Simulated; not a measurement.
# BTe, a composed functional: a self-consistent calculation at fixed positions

Program: an electronic-structure code (development build), plane waves with its own PAW datasets. The system is an isolated atom, molecule or cluster in a periodic box.

## Input

Lengths are in Å, energies in eV and positions fractional. Keys for the starting density, mixing and convergence are left out.

```yaml
crystal:
  lattice:
    - [9.866649, 0.0, 0.0]
    - [0.0, 9.866649, 0.0]
    - [0.0, 0.0, 9.866649]
  atoms:
    - { symbol: B, position: [0.5, 0.5, 0.37968796], spin: 0.5 }
    - { symbol: Te, position: [0.5, 0.5, 0.62031204], spin: 0.5 }
kpoints:
  mp_grid: { grid: [1, 1, 1], shift: [0, 0, 0] }
magnetization:
  spin_polarized: true
scf:
  occupations: { method: gaussian, width: 0.1727 }
hamiltonian:
  pseudopotentials: { kind: paw }
  xc: { exchange: pbe, correlation: pbe, exx: { coeff: 0.428 } }
basis:
  ecutwfc: 420
```

## Result

- Free energy: -7136.5589 eV per cell, -3568.2795 eV per atom (its zero depends on the PAW datasets)
- Energy extrapolated to zero smearing: -7136.5589 eV per cell
- Valence electrons: 19
- k-points at the start of the run: 1
- Spin: collinear
- Total spin moment of the cell: about 1.0 μB

Electrons near each atom are the smooth valence density's integral over a sphere (radii in Å: B 1.15, Te 1.40). The spheres may overlap, only waves up to 11 Å⁻¹ are summed, and the values aren't ionic charges. The spin moments are the program's own, from other spheres that don't overlap.

| Atom | Electrons | Spin moment, μB |
|---|---|---|
| B 1 | 1.93 | 0.42 |
| Te 2 | 13.93 | 0.10 |

Long-wave Fourier components of the smooth valence density, as its integral over the cell times exp(-iG·r), in electrons:

| h k l | d, Å | Re | Im |
|---|---|---|---|
| 0 0 1 | 9.867 | -13.1 | 8.63 |
| 0 1 0 | 9.867 | -17.7 | 0.00 |
| 1 0 0 | 9.867 | -17.7 | 0.00 |
| 0 1 1 | 6.977 | 12.2 | -8.16 |
| 0 1 -1 | 6.977 | 12.2 | 8.16 |
| 1 0 1 | 6.977 | 12.2 | -8.16 |
| 1 0 -1 | 6.977 | 12.2 | 8.16 |
| 1 1 0 | 6.977 | 16.6 | 0.00 |
| 1 -1 0 | 6.977 | 16.6 | 0.00 |
| 1 1 1 | 5.697 | -11.5 | 7.73 |
| 1 1 -1 | 5.697 | -11.5 | -7.73 |
| 1 -1 1 | 5.697 | -11.5 | 7.73 |
| 1 -1 -1 | 5.697 | -11.5 | -7.73 |
| 0 0 2 | 4.933 | 1.15 | -11.0 |

This state isn't known to be the ground state.
